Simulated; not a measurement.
# K2In2Te4, a composed functional: a self-consistent calculation at fixed positions

Program: an electronic-structure code (development build), plane waves with its own PAW datasets. The cell matches entry 2001367 of the Crystallography Open Database, at 1.020 times its volume per atom.

## Input

Lengths are in Å, energies in eV and positions fractional. Keys for the starting density, mixing and convergence are left out.

```yaml
crystal:
  lattice:
    - [-4.32703838, 4.32703838, 3.67984469]
    - [4.32703838, -4.32703838, 3.67984469]
    - [4.32703838, 4.32703838, -3.67984469]
  atoms:
    - { symbol: K, position: [0.25, 0.25, 0.0] }
    - { symbol: K, position: [0.75, 0.75, 0.0] }
    - { symbol: In, position: [0.75, 0.25, 0.5] }
    - { symbol: In, position: [0.25, 0.75, 0.5] }
    - { symbol: Te, position: [0.17544, 0.32456, 0.5] }
    - { symbol: Te, position: [0.32456, 0.82456, 0.14912] }
    - { symbol: Te, position: [0.82456, 0.67544, 0.5] }
    - { symbol: Te, position: [0.67544, 0.17544, 0.85088] }
kpoints:
  mp_grid: { grid: [3, 3, 3], shift: [0.0, 0.0, 0.0] }
magnetization:
  spin_polarized: false
scf:
  occupations: { method: fermi_dirac }
  lower_state_search: "off"
hamiltonian:
  pseudopotentials: { kind: paw }
  xc: { exchange: { rpw86: 0.23, pbe: 0.77 }, correlation: pbesol }
basis:
  ecutwfc: 420
```

## Result

- Free energy: -42339.5794 eV per cell, -5292.4474 eV per atom (its zero depends on the PAW datasets)
- Energy extrapolated to zero smearing: -42339.5791 eV per cell
- Valence electrons: 108
- k-points at the start of the run: 6
- Spin: not polarised

Electrons near each atom are the smooth valence density's integral over a sphere (radii in Å: K 1.40, In 1.40, Te 1.40). The spheres may overlap, only waves up to 11 Å⁻¹ are summed, and the values aren't ionic charges.

| Atom | Electrons |
|---|---|
| K 1 | 7.82 |
| K 2 | 7.82 |
| In 3 | 11.45 |
| In 4 | 11.45 |
| Te 5 | 14.15 |
| Te 6 | 14.15 |
| Te 7 | 14.15 |
| Te 8 | 14.15 |

Long-wave Fourier components of the smooth valence density, as its integral over the cell times exp(-iG·r), in electrons:

| h k l | d, Å | Re | Im |
|---|---|---|---|
| 0 0 1 | 6.119 | -18.5 | 0.00 |
| 1 -1 0 | 6.119 | -18.5 | 0.00 |
| 1 -1 1 | 4.327 | 3.54 | 0.00 |
| 1 -1 -1 | 4.327 | 3.54 | 0.00 |
| 1 1 -1 | 3.680 | 15.1 | 0.00 |
| 0 1 1 | 3.425 | 30.2 | 0.00 |
| 0 1 -2 | 3.425 | -30.2 | 0.00 |
| 1 0 1 | 3.425 | -30.2 | 0.00 |
| 1 0 -2 | 3.425 | 30.2 | 0.00 |
| 1 -2 0 | 3.425 | -30.2 | 0.00 |
| 1 -2 1 | 3.425 | 30.2 | 0.00 |
| 2 -1 0 | 3.425 | 30.2 | 0.00 |
| 2 -1 -1 | 3.425 | -30.2 | 0.00 |
| 0 2 -1 | 3.154 | -2.82 | 0.00 |

This state isn't known to be the ground state.
